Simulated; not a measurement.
# S2Au2Br6, a composed functional: a self-consistent calculation at fixed positions

Program: an electronic-structure code (development build), plane waves with its own PAW datasets. The cell is a known structure type with other elements put in, at an estimated volume. It was generated, and needn't be a real material.

## Input

Lengths are in Å, energies in eV and positions fractional. Keys for the starting density, mixing and convergence are left out.

```yaml
crystal:
  lattice:
    - [0.0, 5.180621, 5.180621]
    - [5.180621, 0.0, 5.180621]
    - [5.180621, 5.180621, 0.0]
  atoms:
    - { symbol: S, position: [0.25, 0.25, 0.25] }
    - { symbol: S, position: [0.75, 0.75, 0.75] }
    - { symbol: Au, position: [0.5, 0.5, 0.5] }
    - { symbol: Au, position: [0.0, 0.0, 0.0] }
    - { symbol: Br, position: [0.76, 0.24, 0.24] }
    - { symbol: Br, position: [0.24, 0.76, 0.24] }
    - { symbol: Br, position: [0.24, 0.76, 0.76] }
    - { symbol: Br, position: [0.76, 0.24, 0.76] }
    - { symbol: Br, position: [0.24, 0.24, 0.76] }
    - { symbol: Br, position: [0.76, 0.76, 0.24] }
kpoints:
  mp_grid: { grid: [2, 2, 2], shift: [0, 0, 0] }
magnetization:
  spin_polarized: false
scf:
  occupations: { method: fermi_dirac, width: 0.011 }
hamiltonian:
  pseudopotentials: { kind: paw }
  xc: { preset: r2scan0, exx: 0.081 }
basis:
  ecutwfc: 500
```

## Result

The hybrid ran on the mesh above. Its free energy and density were then corrected to a 3×3×3 mesh, by adding the change that an r2SCAN run showed between the two meshes.

- Free energy: -44884.9311 eV per cell, -4488.4931 eV per atom (its zero depends on the PAW datasets)
- Valence electrons: 92
- k-points at the start of the run: 3
- Spin: not polarised

Electrons near each atom are the smooth valence density's integral over a sphere (radii in Å: S 1.32, Au 1.40, Br 1.40). The spheres may overlap, only waves up to 11 Å⁻¹ are summed, and the values aren't ionic charges.

| Atom | Electrons |
|---|---|
| S 1 | 4.66 |
| S 2 | 4.66 |
| Au 3 | 17.70 |
| Au 4 | 18.03 |
| Br 5 | 6.05 |
| Br 6 | 6.05 |
| Br 7 | 6.05 |
| Br 8 | 6.05 |
| Br 9 | 6.05 |
| Br 10 | 6.05 |

Long-wave Fourier components of the smooth valence density, as its integral over the cell times exp(-iG·r), in electrons:

| h k l | d, Å | Re | Im |
|---|---|---|---|
| 0 1 0 | 5.982 | 2.04 | 0.00 |
| 1 0 0 | 5.982 | 2.04 | 0.00 |
| 1 1 1 | 5.982 | 2.04 | 0.00 |
| 0 0 1 | 5.982 | 2.04 | 0.00 |
| 0 1 1 | 5.181 | 32.9 | 0.00 |
| 1 0 1 | 5.181 | 32.9 | 0.00 |
| 1 1 0 | 5.181 | 32.9 | 0.00 |
| 1 -1 0 | 3.663 | 25.8 | 0.00 |
| 1 2 1 | 3.663 | 25.8 | 0.00 |
| 2 1 1 | 3.663 | 25.8 | 0.00 |
| 0 1 -1 | 3.663 | 25.8 | 0.00 |
| 1 0 -1 | 3.663 | 25.8 | 0.00 |
| 1 1 2 | 3.663 | 25.8 | 0.00 |
| 0 2 1 | 3.124 | -0.45 | 0.00 |

This state isn't known to be the ground state.
